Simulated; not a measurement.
# PbBr2, r2SCAN: a self-consistent calculation at fixed positions

Program: an electronic-structure code (development build), plane waves with its own PAW datasets. The cell is a known structure type with other elements put in, at an estimated volume. It was generated, and needn't be a real material.

## Input

Lengths are in Å, energies in eV and positions fractional. Keys for the starting density, mixing and convergence are left out.

```yaml
crystal:
  lattice:
    - [4.179724, 0.0, 0.0]
    - [-2.089862, 3.619751, 0.0]
    - [0.0, 0.0, 6.40218]
  atoms:
    - { symbol: Pb, position: [0.0, 0.0, 0.0] }
    - { symbol: Br, position: [0.33333, 0.66667, 0.265] }
    - { symbol: Br, position: [0.66667, 0.33333, 0.735] }
kpoints:
  mp_grid: { grid: [5, 5, 3], shift: [0.0, 0.0, 0.0] }
magnetization:
  spin_polarized: false
scf:
  occupations: { method: methfessel_paxton, width: 0.0105 }
  lower_state_search: "off"
hamiltonian:
  pseudopotentials: { kind: paw }
  xc: r2scan
basis:
  ecutwfc: 500
```

## Result

- Free energy: -17509.5502 eV per cell, -5836.5167 eV per atom (its zero depends on the PAW datasets)
- Energy extrapolated to zero smearing: -17509.5502 eV per cell
- Valence electrons: 28
- k-points at the start of the run: 12
- Spin: not polarised

Electrons near each atom are the smooth valence density's integral over a sphere (radii in Å: Pb 1.40, Br 1.40). The spheres may overlap, only waves up to 11 Å⁻¹ are summed, and the values aren't ionic charges.

| Atom | Electrons |
|---|---|
| Pb 1 | 11.87 |
| Br 2 | 6.10 |
| Br 3 | 6.10 |

Long-wave Fourier components of the smooth valence density, as the integral over the cell of the density times exp(-iG·r), in electrons:

| h k l | d, Å | Re | Im |
|---|---|---|---|
| 0 0 1 | 6.402 | 10.6 | 0.00 |
| 1 0 0 | 3.620 | 4.93 | 0.00 |
| 1 -1 0 | 3.620 | 4.93 | 0.00 |
| 0 1 0 | 3.620 | 4.93 | 0.00 |
| 0 0 2 | 3.201 | 1.63 | 0.00 |
| 1 0 1 | 3.151 | 2.67 | 0.00 |
| 1 0 -1 | 3.151 | 13.5 | 0.00 |
| 1 -1 1 | 3.151 | 13.5 | 0.00 |
| 1 -1 -1 | 3.151 | 2.67 | 0.00 |
| 0 1 1 | 3.151 | 13.5 | 0.00 |
| 0 1 -1 | 3.151 | 2.67 | 0.00 |
| 0 1 2 | 2.398 | 7.00 | 0.00 |
| 0 1 -2 | 2.398 | 7.82 | 0.00 |
| 1 0 2 | 2.398 | 7.82 | 0.00 |

This state isn't known to be the ground state.
